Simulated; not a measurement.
# OsLu2Se4, r2SCANh: a self-consistent calculation at fixed positions

Program: an electronic-structure code (development build), plane waves with its own PAW datasets. The cell is a known structure type with other elements put in, at an estimated volume. It was generated, and needn't be a real material.

## Input

Lengths are in Å, energies in eV and positions fractional. Keys for the starting density, mixing and convergence are left out.

```yaml
crystal:
  lattice:
    - [0.0, 3.642807, 0.0]
    - [3.254891, -1.821404, 0.0]
    - [0.320444, 0.0, -12.237416]
  atoms:
    - { symbol: Os, position: [0.0, 0.0, 0.0] }
    - { symbol: Lu, position: [0.9543, 0.9086, 0.7408] }
    - { symbol: Lu, position: [0.0457, 0.0914, 0.2592] }
    - { symbol: Se, position: [0.3355, 0.671, 0.6375] }
    - { symbol: Se, position: [0.6645, 0.329, 0.3625] }
    - { symbol: Se, position: [0.338, 0.676, 0.1108] }
    - { symbol: Se, position: [0.662, 0.324, 0.8892] }
kpoints:
  mp_grid: { grid: [4, 4, 1], shift: [0, 0, 0] }
magnetization:
  spin_polarized: false
scf:
  occupations: { method: fermi_dirac }
hamiltonian:
  pseudopotentials: { kind: paw }
  xc: r2scanh
basis:
  ecutwfc: 500
```

## Result

The hybrid ran on the mesh above. Its free energy and density were then corrected to a 6×6×2 mesh, by adding the change that an r2SCAN run showed between the two meshes.

- Free energy: -62797.1740 eV per cell, -8971.0249 eV per atom (its zero depends on the PAW datasets)
- Valence electrons: 130
- k-points at the start of the run: 7
- Spin: not polarised

Electrons near each atom are the smooth valence density's integral over a sphere (radii in Å: Os 1.40, Lu 1.40, Se 1.40). The spheres may overlap, only waves up to 11 Å⁻¹ are summed, and the values aren't ionic charges.

| Atom | Electrons |
|---|---|
| Os 1 | 15.06 |
| Lu 2 | 23.35 |
| Lu 3 | 23.35 |
| Se 4 | 15.52 |
| Se 5 | 15.52 |
| Se 6 | 15.48 |
| Se 7 | 15.48 |

Long-wave Fourier components of the smooth valence density, as its integral over the cell times exp(-iG·r), in electrons:

| h k l | d, Å | Re | Im |
|---|---|---|---|
| 0 0 1 | 12.237 | 16.2 | 0.00 |
| 0 0 2 | 6.119 | -29.9 | 0.00 |
| 0 0 3 | 4.079 | 27.9 | 0.00 |
| 0 1 0 | 3.254 | 18.8 | 0.00 |
| 1 0 0 | 3.179 | 20.3 | 0.00 |
| 1 -1 0 | 3.179 | 20.3 | 0.00 |
| 0 1 1 | 3.165 | -14.4 | 0.00 |
| 0 1 -1 | 3.124 | 28.6 | 0.00 |
| 1 0 1 | 3.086 | -1.46 | 0.00 |
| 1 -1 -1 | 3.086 | -1.46 | 0.00 |
| 1 0 -1 | 3.067 | 13.3 | 0.00 |
| 1 -1 1 | 3.067 | 13.3 | 0.00 |
| 0 0 4 | 3.059 | 1.58 | 0.00 |
| 0 1 2 | 2.905 | 20.2 | 0.00 |

This state isn't known to be the ground state.
